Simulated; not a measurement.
# Cs2AgAuCl6, PBE: a self-consistent calculation at fixed positions

Program: an electronic-structure code (development build), plane waves with its own PAW datasets. The cell is strained, with displaced atoms. It was generated, and needn't be a real material.

## Input

Lengths are in Å, energies in eV and positions fractional. Keys for the starting density, mixing and convergence are left out.

```yaml
crystal:
  lattice:
    - [0.112555, 5.372407, 5.484991]
    - [5.333779, 0.051059, 5.546488]
    - [5.302498, 5.402622, 0.08234]
  atoms:
    - { symbol: Cs, position: [0.216238, 0.260031, 0.241099] }
    - { symbol: Cs, position: [0.70084, 0.76156, 0.769603] }
    - { symbol: Ag, position: [0.495645, 0.56764, 0.458627] }
    - { symbol: Au, position: [0.975751, 0.015788, 0.01383] }
    - { symbol: Cl, position: [0.772251, 0.204944, 0.242666] }
    - { symbol: Cl, position: [0.268127, 0.721712, 0.231301] }
    - { symbol: Cl, position: [0.224275, 0.787398, 0.749656] }
    - { symbol: Cl, position: [0.741035, 0.251369, 0.786221] }
    - { symbol: Cl, position: [0.238595, 0.279997, 0.734417] }
    - { symbol: Cl, position: [0.788961, 0.730757, 0.255955] }
kpoints:
  mp_grid: { grid: [3, 3, 3], shift: [0.0, 0.5, 0.0] }
magnetization:
  spin_polarized: false
scf:
  occupations: { method: fermi_dirac }
  lower_state_search: "off"
hamiltonian:
  pseudopotentials: { kind: paw }
  xc: pbe
basis:
  ecutwfc: 420
```

## Result

- Free energy: -38568.1464 eV per cell, -3856.8146 eV per atom (its zero depends on the PAW datasets)
- Energy extrapolated to zero smearing: -38568.0977 eV per cell
- Valence electrons: 98
- k-points at the start of the run: 14
- Spin: not polarised

Electrons near each atom are the smooth valence density's integral over a sphere (radii in Å: Cs 1.40, Ag 1.40, Au 1.40, Cl 1.28). The spheres may overlap, only waves up to 11 Å⁻¹ are summed, and the values aren't ionic charges.

| Atom | Electrons |
|---|---|
| Cs 1 | 6.68 |
| Cs 2 | 6.68 |
| Ag 3 | 17.82 |
| Au 4 | 17.75 |
| Cl 5 | 6.30 |
| Cl 6 | 6.17 |
| Cl 7 | 6.15 |
| Cl 8 | 6.16 |
| Cl 9 | 6.11 |
| Cl 10 | 6.19 |

Long-wave Fourier components of the smooth valence density, as the integral over the cell of the density times exp(-iG·r), in electrons:

| h k l | d, Å | Re | Im |
|---|---|---|---|
| 1 1 1 | 6.289 | 3.83 | 1.66 |
| 0 1 0 | 6.208 | 1.24 | 5.37 |
| 0 0 1 | 6.162 | 2.86 | -5.87 |
| 1 0 0 | 6.114 | 1.52 | 1.67 |
| 1 1 0 | 5.473 | 30.5 | -5.47 |
| 1 0 1 | 5.362 | 30.8 | 3.69 |
| 0 1 1 | 5.260 | 31.1 | -4.65 |
| 1 2 1 | 3.844 | 25.9 | -7.62 |
| 2 1 1 | 3.837 | 27.2 | 6.16 |
| 0 1 -1 | 3.823 | 24.5 | -10.4 |
| 1 1 2 | 3.784 | 27.9 | 0.36 |
| 1 0 -1 | 3.743 | 26.1 | 3.79 |
| 1 -1 0 | 3.727 | 25.6 | 13.1 |
| 2 2 1 | 3.315 | 3.76 | 7.49 |

This state isn't known to be the ground state.
